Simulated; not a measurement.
# LuN, a composed functional: a self-consistent calculation at fixed positions

Program: an electronic-structure code (development build), plane waves with its own PAW datasets. The cell is a known structure type with other elements put in, at an estimated volume. It was generated, and needn't be a real material.

## Input

Lengths are in Å, energies in eV and positions fractional. Keys for the starting density, mixing and convergence are left out.

```yaml
crystal:
  lattice:
    - [0.0, 2.34229, 2.34229]
    - [2.34229, 0.0, 2.34229]
    - [2.34229, 2.34229, 0.0]
  atoms:
    - { symbol: Lu, position: [0.0, 0.0, 0.0] }
    - { symbol: "N", position: [0.5, 0.5, 0.5] }
kpoints:
  mp_grid: { grid: [7, 7, 7], shift: [0.0, 0.0, 0.0] }
magnetization:
  spin_polarized: false
scf:
  occupations: { method: fermi_dirac }
  lower_state_search: "off"
hamiltonian:
  pseudopotentials: { kind: paw }
  xc:
    exchange: { pbe: { weight: 1.0, kappa: 0.648, mu: 0.1808 } }
    correlation: pbe
basis:
  ecutwfc: 420
```

## Result

- Free energy: -15059.7887 eV per cell, -7529.8943 eV per atom (its zero depends on the PAW datasets)
- Energy extrapolated to zero smearing: -15059.7859 eV per cell
- Valence electrons: 30
- k-points at the start of the run: 20
- Spin: not polarised

Electrons near each atom are the smooth valence density's integral over a sphere (radii in Å: Lu 1.40, N 1.02). The spheres may overlap, only waves up to 11 Å⁻¹ are summed, and the values aren't ionic charges.

| Atom | Electrons |
|---|---|
| Lu 1 | 23.24 |
| N 2 | 4.92 |

Long-wave Fourier components of the smooth valence density, as its integral over the cell times exp(-iG·r), in electrons:

| h k l | d, Å | Re | Im |
|---|---|---|---|
| 0 0 1 | 2.705 | 13.0 | 0.00 |
| 0 1 0 | 2.705 | 13.0 | 0.00 |
| 1 0 0 | 2.705 | 13.0 | 0.00 |
| 1 1 1 | 2.705 | 13.0 | 0.00 |
| 0 1 1 | 2.342 | 17.2 | 0.00 |
| 1 0 1 | 2.342 | 17.2 | 0.00 |
| 1 1 0 | 2.342 | 17.2 | 0.00 |
| 1 2 1 | 1.656 | 11.3 | 0.00 |
| 2 1 1 | 1.656 | 11.3 | 0.00 |
| 0 1 -1 | 1.656 | 11.3 | 0.00 |
| 1 0 -1 | 1.656 | 11.3 | 0.00 |
| 1 1 2 | 1.656 | 11.3 | 0.00 |
| 1 -1 0 | 1.656 | 11.3 | 0.00 |
| 0 1 2 | 1.413 | 6.88 | 0.00 |

This state isn't known to be the ground state.
